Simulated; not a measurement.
# Pd3Mn9N3, RPBE: a self-consistent calculation at fixed positions

Program: an electronic-structure code (development build), plane waves with its own PAW datasets. The cell is a slab in vacuum. It was generated, and needn't be a real material.

## Input

Lengths are in Å, energies in eV and positions fractional. Keys for the starting density, mixing and convergence are left out.

```yaml
crystal:
  lattice:
    - [4.020682, 0.0, 0.0]
    - [-0.005841, -4.029802, 0.0]
    - [0.0, 0.0, 21.531904]
  atoms:
    - { symbol: Pd, position: [0.980971, 0.010097, 0.050048] }
    - { symbol: Pd, position: [0.012655, 0.013178, 0.235929] }
    - { symbol: Pd, position: [0.007146, 0.019447, 0.426201] }
    - { symbol: Mn, position: [0.021347, 0.480137, 0.135167] }
    - { symbol: Mn, position: [0.991659, 0.488301, 0.329377] }
    - { symbol: Mn, position: [0.008118, 0.48858, 0.521973] }
    - { symbol: Mn, position: [0.495878, 0.478397, 0.047462] }
    - { symbol: Mn, position: [0.505487, 0.474129, 0.236668] }
    - { symbol: Mn, position: [0.495832, 0.457241, 0.418023] }
    - { symbol: Mn, position: [0.504443, 0.950778, 0.140383] }
    - { symbol: Mn, position: [0.50355, 0.993318, 0.327923] }
    - { symbol: Mn, position: [0.522602, 0.998776, 0.512848] }
    - { symbol: "N", position: [0.501814, 0.481288, 0.139632] }
    - { symbol: "N", position: [0.485597, 0.489229, 0.327344] }
    - { symbol: "N", position: [0.47904, 0.502342, 0.512085] }
kpoints:
  mp_grid: { grid: [5, 5, 1], shift: [0.5, 0.5, 0.0] }
magnetization:
  spin_polarized: false
scf:
  occupations: { method: fermi_dirac }
  lower_state_search: "off"
hamiltonian:
  pseudopotentials: { kind: paw }
  xc: rpbe
basis:
  ecutwfc: 420
```

## Result

- Free energy: -57222.4603 eV per cell, -3814.8307 eV per atom (its zero depends on the PAW datasets)
- Energy extrapolated to zero smearing: -57221.8943 eV per cell
- Valence electrons: 204
- k-points at the start of the run: 13
- Spin: not polarised

Electrons near each atom are the smooth valence density's integral over a sphere (radii in Å: Pd 1.40, Mn 1.40, N 1.02). The spheres may overlap, only waves up to 11 Å⁻¹ are summed, and the values aren't ionic charges.

| Atom | Electrons |
|---|---|
| Pd 1 | 17.15 |
| Pd 2 | 17.20 |
| Pd 3 | 17.22 |
| Mn 4 | 14.66 |
| Mn 5 | 14.63 |
| Mn 6 | 14.45 |
| Mn 7 | 14.27 |
| Mn 8 | 14.59 |
| Mn 9 | 14.68 |
| Mn 10 | 14.67 |
| Mn 11 | 14.62 |
| Mn 12 | 14.48 |
| N 13 | 5.01 |
| N 14 | 5.05 |
| N 15 | 4.90 |

Long-wave Fourier components of the smooth valence density, as its integral over the cell times exp(-iG·r), in electrons:

| h k l | d, Å | Re | Im |
|---|---|---|---|
| 0 0 1 | 21.532 | -23.4 | -111 |
| 0 0 2 | 10.766 | 21.3 | -9.67 |
| 0 0 3 | 7.177 | -19.0 | -28.8 |
| 0 0 4 | 5.383 | 13.0 | -21.6 |
| 0 0 5 | 4.306 | -21.0 | -5.13 |
| 0 1 0 | 4.030 | -5.61 | -10.2 |
| 1 0 0 | 4.021 | -5.91 | -0.41 |
| 0 1 1 | 3.961 | -2.76 | 5.88 |
| 0 1 -1 | 3.961 | 7.75 | 1.55 |
| 1 0 1 | 3.952 | 2.17 | 4.64 |
| 1 0 -1 | 3.952 | 4.48 | -3.84 |
| 0 1 2 | 3.774 | 4.36 | -0.25 |
| 0 1 -2 | 3.774 | -3.75 | -4.51 |
| 1 0 2 | 3.767 | 1.23 | 0.62 |

This state isn't known to be the ground state.
